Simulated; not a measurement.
# MgPbC6, PBE: a self-consistent calculation at fixed positions

Program: an electronic-structure code (development build), plane waves with its own PAW datasets. The cell is a known structure type with other elements put in, at an estimated volume. It was generated, and needn't be a real material.

## Input

Lengths are in Å, energies in eV and positions fractional. Keys for the starting density, mixing and convergence are left out.

```yaml
crystal:
  lattice:
    - [2.413677, 4.180608, 0.0]
    - [-2.413677, 4.180608, 0.0]
    - [-2.413677, 1.393533, 4.278718]
  atoms:
    - { symbol: Mg, position: [0.0, 0.0, 0.0] }
    - { symbol: Pb, position: [0.5, 0.0, 0.5] }
    - { symbol: C, position: [0.239, 0.859, 0.76] }
    - { symbol: C, position: [0.902, 0.479, 0.76] }
    - { symbol: C, position: [0.619, 0.142, 0.76] }
    - { symbol: C, position: [0.761, 0.141, 0.24] }
    - { symbol: C, position: [0.098, 0.521, 0.24] }
    - { symbol: C, position: [0.381, 0.858, 0.24] }
kpoints:
  mp_grid: { grid: [5, 5, 4], shift: [0.0, 0.5, 0.5] }
magnetization:
  spin_polarized: false
scf:
  occupations: { method: fermi_dirac }
  lower_state_search: "off"
hamiltonian:
  pseudopotentials: { kind: paw }
  xc: pbe
basis:
  ecutwfc: 420
```

## Result

- Free energy: -15295.9498 eV per cell, -1911.9937 eV per atom (its zero depends on the PAW datasets)
- Energy extrapolated to zero smearing: -15295.8731 eV per cell
- Valence electrons: 48
- k-points at the start of the run: 50
- Spin: not polarised

Electrons near each atom are the smooth valence density's integral over a sphere (radii in Å: Mg 1.40, Pb 1.40, C 1.06). The spheres may overlap, only waves up to 11 Å⁻¹ are summed, and the values aren't ionic charges.

| Atom | Electrons |
|---|---|
| Mg 1 | 12.09 |
| Pb 2 | 13.70 |
| C 3 | 3.54 |
| C 4 | 3.54 |
| C 5 | 3.54 |
| C 6 | 3.54 |
| C 7 | 3.54 |
| C 8 | 3.54 |

Long-wave Fourier components of the smooth valence density, as its integral over the cell times exp(-iG·r), in electrons:

| h k l | d, Å | Re | Im |
|---|---|---|---|
| 0 0 1 | 4.279 | -0.37 | 0.00 |
| 1 0 0 | 3.975 | -0.34 | 0.00 |
| 1 1 0 | 3.975 | -0.34 | 0.00 |
| 0 1 1 | 3.975 | -0.34 | 0.00 |
| 1 1 1 | 3.503 | 17.6 | 0.00 |
| 1 0 -1 | 3.503 | 17.6 | 0.00 |
| 0 1 0 | 3.503 | 17.7 | 0.00 |
| 1 0 1 | 2.546 | 11.9 | 0.00 |
| 0 1 2 | 2.546 | 11.9 | 0.00 |
| 1 1 -1 | 2.546 | 11.9 | 0.00 |
| 2 1 0 | 2.414 | 7.40 | 0.00 |
| 1 -1 -1 | 2.414 | 7.39 | 0.00 |
| 1 2 1 | 2.414 | 7.39 | 0.00 |
| 1 0 -2 | 2.188 | 0.73 | 0.00 |

This state isn't known to be the ground state.
